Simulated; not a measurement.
# Zn2SnNiS4, PBEsol: a self-consistent calculation at fixed positions

Program: an electronic-structure code (development build), plane waves with its own PAW datasets. The cell is a known structure type with other elements put in, at an estimated volume. It was generated, and needn't be a real material.

## Input

Lengths are in Å, energies in eV and positions fractional. Keys for the starting density, mixing and convergence are left out.

```yaml
crystal:
  lattice:
    - [0.0, 5.476351, 0.0]
    - [5.476351, 0.0, 0.0]
    - [2.738176, 2.738176, -5.405939]
  atoms:
    - { symbol: Zn, position: [0.75, 0.25, 0.5] }
    - { symbol: Zn, position: [0.25, 0.75, 0.5] }
    - { symbol: Sn, position: [0.0, 0.0, 0.0] }
    - { symbol: Ni, position: [0.5, 0.5, 0.0] }
    - { symbol: S, position: [0.62745, 0.62745, 0.25288] }
    - { symbol: S, position: [0.37255, 0.88033, 0.74712] }
    - { symbol: S, position: [0.11967, 0.11967, 0.25288] }
    - { symbol: S, position: [0.88033, 0.37255, 0.74712] }
kpoints:
  mp_grid: { grid: [4, 4, 4], shift: [0.0, 0.0, 0.5] }
magnetization:
  spin_polarized: false
scf:
  occupations: { method: fermi_dirac }
  lower_state_search: "off"
hamiltonian:
  pseudopotentials: { kind: paw }
  xc: pbesol
basis:
  ecutwfc: 420
```

## Result

- Free energy: -21859.0246 eV per cell, -2732.3781 eV per atom (its zero depends on the PAW datasets)
- Energy extrapolated to zero smearing: -21859.0042 eV per cell
- Valence electrons: 80
- k-points at the start of the run: 11
- Spin: not polarised

Electrons near each atom are the smooth valence density's integral over a sphere (radii in Å: Zn 1.40, Sn 1.40, Ni 1.38, S 1.32). The spheres may overlap, only waves up to 11 Å⁻¹ are summed, and the values aren't ionic charges.

| Atom | Electrons |
|---|---|
| Zn 1 | 11.44 |
| Zn 2 | 11.44 |
| Sn 3 | 12.60 |
| Ni 4 | 17.53 |
| S 5 | 5.45 |
| S 6 | 5.45 |
| S 7 | 5.45 |
| S 8 | 5.45 |

Long-wave Fourier components of the smooth valence density, as its integral over the cell times exp(-iG·r), in electrons:

| h k l | d, Å | Re | Im |
|---|---|---|---|
| 0 0 1 | 5.406 | 6.48 | 0.00 |
| 0 1 1 | 4.885 | -4.86 | 0.00 |
| 1 0 1 | 4.885 | -4.86 | 0.00 |
| 0 1 0 | 4.885 | -4.86 | 0.00 |
| 1 0 0 | 4.885 | -4.86 | 0.00 |
| 1 1 1 | 3.872 | 5.95 | 0.00 |
| 1 -1 0 | 3.872 | 5.95 | 0.00 |
| 1 1 2 | 3.148 | 39.6 | 11.3 |
| 1 -1 1 | 3.148 | 39.6 | -11.3 |
| 1 -1 -1 | 3.148 | 39.6 | 11.3 |
| 1 1 0 | 3.148 | 39.6 | -11.3 |
| 0 1 2 | 3.010 | -5.81 | 0.00 |
| 0 1 -1 | 3.010 | -5.81 | 0.00 |
| 1 0 2 | 3.010 | -5.81 | 0.00 |

This state isn't known to be the ground state.
